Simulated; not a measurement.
# Ti2Ni2, PBE: a self-consistent calculation at fixed positions

Program: an electronic-structure code (development build), plane waves with its own PAW datasets. The cell matches entry 9015813 of the Crystallography Open Database, at 0.962 times its volume per atom.

## Input

Lengths are in Å, energies in eV and positions fractional. Keys for the starting density, mixing and convergence are left out.

```yaml
crystal:
  lattice:
    - [2.83922464, 0.0, 0.0]
    - [-0.49394689, 4.04390574, 0.0]
    - [0.0, 0.0, 4.57358235]
  atoms:
    - { symbol: Ti, position: [0.594, 0.2929, 0.25], spin: 1.0 }
    - { symbol: Ti, position: [0.406, 0.7071, 0.75], spin: 1.0 }
    - { symbol: Ni, position: [0.9666, 0.824, 0.75], spin: 2.0 }
    - { symbol: Ni, position: [0.0334, 0.176, 0.25], spin: -2.0 }
kpoints:
  mp_grid: { grid: [6, 5, 4], shift: [0.0, 0.0, 0.5] }
magnetization:
  spin_polarized: true
scf:
  occupations: { method: cold, width: 0.0195 }
hamiltonian:
  pseudopotentials: { kind: paw }
  xc: pbe
basis:
  ecutwfc: 420
```

## Result

- Free energy: -16645.3267 eV per cell, -4161.3317 eV per atom (its zero depends on the PAW datasets)
- Energy extrapolated to zero smearing: -16645.3268 eV per cell
- Valence electrons: 60
- k-points at the start of the run: 32
- Spin: collinear
- Total spin moment of the cell: about 0.2 μB

Electrons near each atom are the smooth valence density's integral over a sphere (radii in Å: Ti 1.40, Ni 1.38). The spheres may overlap, only waves up to 11 Å⁻¹ are summed, and the values aren't ionic charges. The spin moments are the program's own, from other spheres that don't overlap.

| Atom | Electrons | Spin moment, μB |
|---|---|---|
| Ti 1 | 21.34 | 0.03 |
| Ti 2 | 21.34 | 0.03 |
| Ni 3 | 23.75 | 0.00 |
| Ni 4 | 23.75 | 0.00 |

Long-wave Fourier components of the smooth valence density, as its integral over the cell times exp(-iG·r), in electrons:

| h k l | d, Å | Re | Im |
|---|---|---|---|
| 0 1 0 | 4.044 | 8.86 | 0.00 |
| 0 1 1 | 3.030 | -39.0 | 0.00 |
| 0 1 -1 | 3.030 | 39.0 | 0.00 |
| 1 0 0 | 2.818 | 14.1 | 0.00 |
| 1 -1 0 | 2.456 | 11.2 | 0.00 |
| 1 0 1 | 2.399 | 1.85 | 0.00 |
| 1 0 -1 | 2.399 | -1.85 | 0.00 |
| 0 0 2 | 2.287 | -35.0 | 0.00 |
| 1 1 0 | 2.191 | 14.1 | 0.00 |
| 1 -1 1 | 2.164 | 7.23 | 0.00 |
| 1 -1 -1 | 2.164 | -7.23 | 0.00 |
| 0 2 0 | 2.022 | -21.8 | 0.00 |
| 0 1 2 | 1.991 | -6.72 | 0.00 |
| 0 1 -2 | 1.991 | -6.72 | 0.00 |

This state isn't known to be the ground state.
